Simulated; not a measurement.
# Rh2F6, a composed functional: a self-consistent calculation at fixed positions

Program: an electronic-structure code (development build), plane waves with its own PAW datasets. The cell is a known structure type with other elements put in, at an estimated volume. It was generated, and needn't be a real material.

## Input

Lengths are in Å, energies in eV and positions fractional. Keys for the starting density, mixing and convergence are left out.

```yaml
crystal:
  lattice:
    - [2.419034, -4.458099, 0.0]
    - [2.419034, -1.572741, -4.171465]
    - [5.317478, 0.0, 0.0]
  atoms:
    - { symbol: Rh, position: [0.0, 0.0, 0.0] }
    - { symbol: Rh, position: [0.5, 0.5, 0.5] }
    - { symbol: F, position: [0.35, 0.75, 0.75] }
    - { symbol: F, position: [0.15, 0.35, 0.75] }
    - { symbol: F, position: [0.75, 0.15, 0.75] }
    - { symbol: F, position: [0.65, 0.25, 0.25] }
    - { symbol: F, position: [0.85, 0.65, 0.25] }
    - { symbol: F, position: [0.25, 0.85, 0.25] }
kpoints:
  mp_grid: { grid: [4, 4, 4], shift: [0.0, 0.0, 0.5] }
magnetization:
  spin_polarized: false
scf:
  occupations: { method: gaussian, width: 0.1429 }
  lower_state_search: "off"
hamiltonian:
  pseudopotentials: { kind: paw }
  xc:
    exchange: { pbe: { weight: 1.0, kappa: 1.137, mu: 0.1481 } }
    correlation: pbe
basis:
  ecutwfc: 420
```

## Result

- Free energy: -17509.8251 eV per cell, -2188.7281 eV per atom (its zero depends on the PAW datasets)
- Energy extrapolated to zero smearing: -17509.8250 eV per cell
- Valence electrons: 76
- k-points at the start of the run: 10
- Spin: not polarised

Electrons near each atom are the smooth valence density's integral over a sphere (radii in Å: Rh 1.40, F 0.96). The spheres may overlap, only waves up to 11 Å⁻¹ are summed, and the values aren't ionic charges.

| Atom | Electrons |
|---|---|
| Rh 1 | 17.22 |
| Rh 2 | 17.22 |
| F 3 | 6.79 |
| F 4 | 6.79 |
| F 5 | 6.79 |
| F 6 | 6.79 |
| F 7 | 6.79 |
| F 8 | 6.79 |

Long-wave Fourier components of the smooth valence density, as its integral over the cell times exp(-iG·r), in electrons:

| h k l | d, Å | Re | Im |
|---|---|---|---|
| 1 1 0 | 3.667 | 31.3 | 0.00 |
| 0 1 1 | 3.667 | 31.3 | 0.00 |
| 1 0 1 | 3.667 | 31.3 | 0.00 |
| 0 1 -1 | 2.653 | 12.6 | 0.00 |
| 1 0 -1 | 2.653 | 12.6 | 0.00 |
| 1 1 2 | 2.653 | 12.6 | 0.00 |
| 1 -1 0 | 2.536 | 5.30 | 0.00 |
| 2 1 1 | 2.536 | 5.30 | 0.00 |
| 1 2 1 | 2.536 | 5.30 | 0.00 |
| 0 0 2 | 2.219 | -10.7 | 0.00 |
| 1 2 0 | 2.202 | 18.6 | 0.00 |
| 1 2 2 | 2.202 | -18.6 | 0.00 |
| 1 -1 1 | 2.202 | -18.6 | 0.00 |
| 1 -1 -1 | 2.202 | 18.6 | 0.00 |

This state isn't known to be the ground state.
